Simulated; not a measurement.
# AuTb2Si4Al5, PBE: a self-consistent calculation at fixed positions

Program: an electronic-structure code (development build), plane waves with its own PAW datasets. The cell is a crystal's, with a point defect. It was generated, and needn't be a real material.

## Input

Lengths are in Å, energies in eV and positions fractional. Keys for the starting density, mixing and convergence are left out.

```yaml
crystal:
  lattice:
    - [2.020105, 3.549382, 0.03321]
    - [-2.037032, 3.559155, 0.019897]
    - [0.059157, -2.246258, 17.304316]
  atoms:
    - { symbol: Au, position: [0.010847, 0.990612, 0.99789] }
    - { symbol: Tb, position: [0.409433, 0.449796, 0.297867] }
    - { symbol: Tb, position: [0.568004, 0.56443, 0.699494] }
    - { symbol: Si, position: [0.13007, 0.129301, 0.403387] }
    - { symbol: Si, position: [0.859341, 0.853152, 0.596636] }
    - { symbol: Al, position: [0.662452, 0.702091, 0.052071] }
    - { symbol: Al, position: [0.322641, 0.309725, 0.957604] }
    - { symbol: Al, position: [0.831173, 0.827726, 0.443588] }
    - { symbol: Al, position: [0.18385, 0.188777, 0.552441] }
    - { symbol: Si, position: [0.757551, 0.715474, 0.204209] }
    - { symbol: Si, position: [0.265003, 0.276717, 0.799686] }
    - { symbol: Al, position: [0.042196, 0.064239, 0.154341] }
kpoints:
  mp_grid: { grid: [5, 5, 1], shift: [0.5, 0.0, 0.5] }
magnetization:
  spin_polarized: false
scf:
  occupations: { method: fermi_dirac }
  lower_state_search: "off"
hamiltonian:
  pseudopotentials: { kind: paw }
  xc: pbe
basis:
  ecutwfc: 420
```

## Result

- Free energy: -38259.7178 eV per cell, -3188.3098 eV per atom (its zero depends on the PAW datasets)
- Energy extrapolated to zero smearing: -38258.8531 eV per cell
- Valence electrons: 88
- k-points at the start of the run: 13
- Spin: not polarised

Electrons near each atom are the smooth valence density's integral over a sphere (radii in Å: Au 1.40, Tb 1.40, Si 1.40, Al 1.40). The spheres may overlap, only waves up to 11 Å⁻¹ are summed, and the values aren't ionic charges.

| Atom | Electrons |
|---|---|
| Au 1 | 18.28 |
| Tb 2 | 16.95 |
| Tb 3 | 16.89 |
| Si 4 | 3.56 |
| Si 5 | 3.53 |
| Al 6 | 2.34 |
| Al 7 | 2.36 |
| Al 8 | 2.23 |
| Al 9 | 2.21 |
| Si 10 | 3.54 |
| Si 11 | 2.96 |
| Al 12 | 2.19 |

Long-wave Fourier components of the smooth valence density, as its integral over the cell times exp(-iG·r), in electrons:

| h k l | d, Å | Re | Im |
|---|---|---|---|
| 0 0 1 | 17.320 | 5.01 | -2.45 |
| 0 0 2 | 8.660 | -7.21 | -2.26 |
| 0 0 3 | 5.773 | 37.9 | 0.81 |
| 0 0 4 | 4.330 | 23.1 | 1.90 |
| 1 1 -1 | 3.542 | -7.98 | -0.44 |
| 1 1 0 | 3.528 | 25.1 | -0.04 |
| 0 1 0 | 3.523 | -8.59 | 1.74 |
| 1 0 0 | 3.511 | -6.60 | -2.67 |
| 0 1 -1 | 3.498 | 24.3 | 0.14 |
| 1 0 -1 | 3.478 | 26.6 | 0.80 |
| 0 0 5 | 3.464 | -5.95 | 0.36 |
| 1 1 -2 | 3.415 | 10.4 | -0.24 |
| 0 1 1 | 3.409 | 11.2 | 0.22 |
| 1 0 1 | 3.405 | 7.69 | -2.10 |

This state isn't known to be the ground state.
